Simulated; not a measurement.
# PrS2Rb, r2SCAN: a self-consistent calculation at fixed positions

Program: an electronic-structure code (development build), plane waves with its own PAW datasets. The cell is strained, with displaced atoms. It was generated, and needn't be a real material.

## Input

Lengths are in Å, energies in eV and positions fractional. Keys for the starting density, mixing and convergence are left out.

```yaml
crystal:
  lattice:
    - [4.299561, -0.006136, -0.030301]
    - [-2.155095, 3.653565, -0.003494]
    - [-2.206341, 1.180973, 7.674633]
  atoms:
    - { symbol: Pr, position: [0.472756, 0.43349, 0.522609] }
    - { symbol: S, position: [0.280219, 0.812364, 0.737117] }
    - { symbol: S, position: [0.812753, 0.314216, 0.303088] }
    - { symbol: Rb, position: [0.998856, 0.952094, 0.028895] }
kpoints:
  mp_grid: { grid: [5, 5, 3], shift: [0.5, 0.0, 0.0] }
magnetization:
  spin_polarized: false
scf:
  occupations: { method: fermi_dirac }
  lower_state_search: standard
hamiltonian:
  pseudopotentials: { kind: paw }
  xc: r2scan
basis:
  ecutwfc: 500
```

## Result

- Free energy: -12044.6967 eV per cell, -3011.1742 eV per atom (its zero depends on the PAW datasets)
- Energy extrapolated to zero smearing: -12044.5200 eV per cell
- Valence electrons: 34
- k-points at the start of the run: 38
- Spin: not polarised

Electrons near each atom are the smooth valence density's integral over a sphere (radii in Å: Pr 1.40, S 1.32, Rb 1.40). The spheres may overlap, only waves up to 11 Å⁻¹ are summed, and the values aren't ionic charges.

| Atom | Electrons |
|---|---|
| Pr 1 | 10.33 |
| S 2 | 5.37 |
| S 3 | 5.36 |
| Rb 4 | 7.50 |

Long-wave Fourier components of the smooth valence density, as the integral over the cell of the density times exp(-iG·r), in electrons:

| h k l | d, Å | Re | Im |
|---|---|---|---|
| 0 0 1 | 7.665 | -5.55 | 0.45 |
| 0 0 2 | 3.832 | 5.42 | -2.25 |
| 1 -1 -1 | 3.666 | -1.05 | 0.34 |
| 1 0 0 | 3.643 | -1.01 | -1.38 |
| 0 1 0 | 3.611 | -1.44 | -1.33 |
| 1 0 -1 | 3.540 | 4.65 | 4.21 |
| 1 -1 0 | 3.523 | 4.57 | -3.85 |
| 0 1 1 | 3.469 | 5.67 | 5.76 |
| 1 -1 -2 | 3.127 | 15.5 | 2.47 |
| 0 1 -1 | 3.096 | 14.2 | 3.55 |
| 1 0 1 | 3.087 | 15.0 | -2.80 |
| 1 0 -2 | 2.908 | 0.54 | -1.02 |
| 1 -1 1 | 2.877 | 0.19 | 0.19 |
| 0 1 2 | 2.845 | 0.30 | -2.22 |

This state isn't known to be the ground state. Spin polarisation was switched off, and a magnetic state may lie much lower.
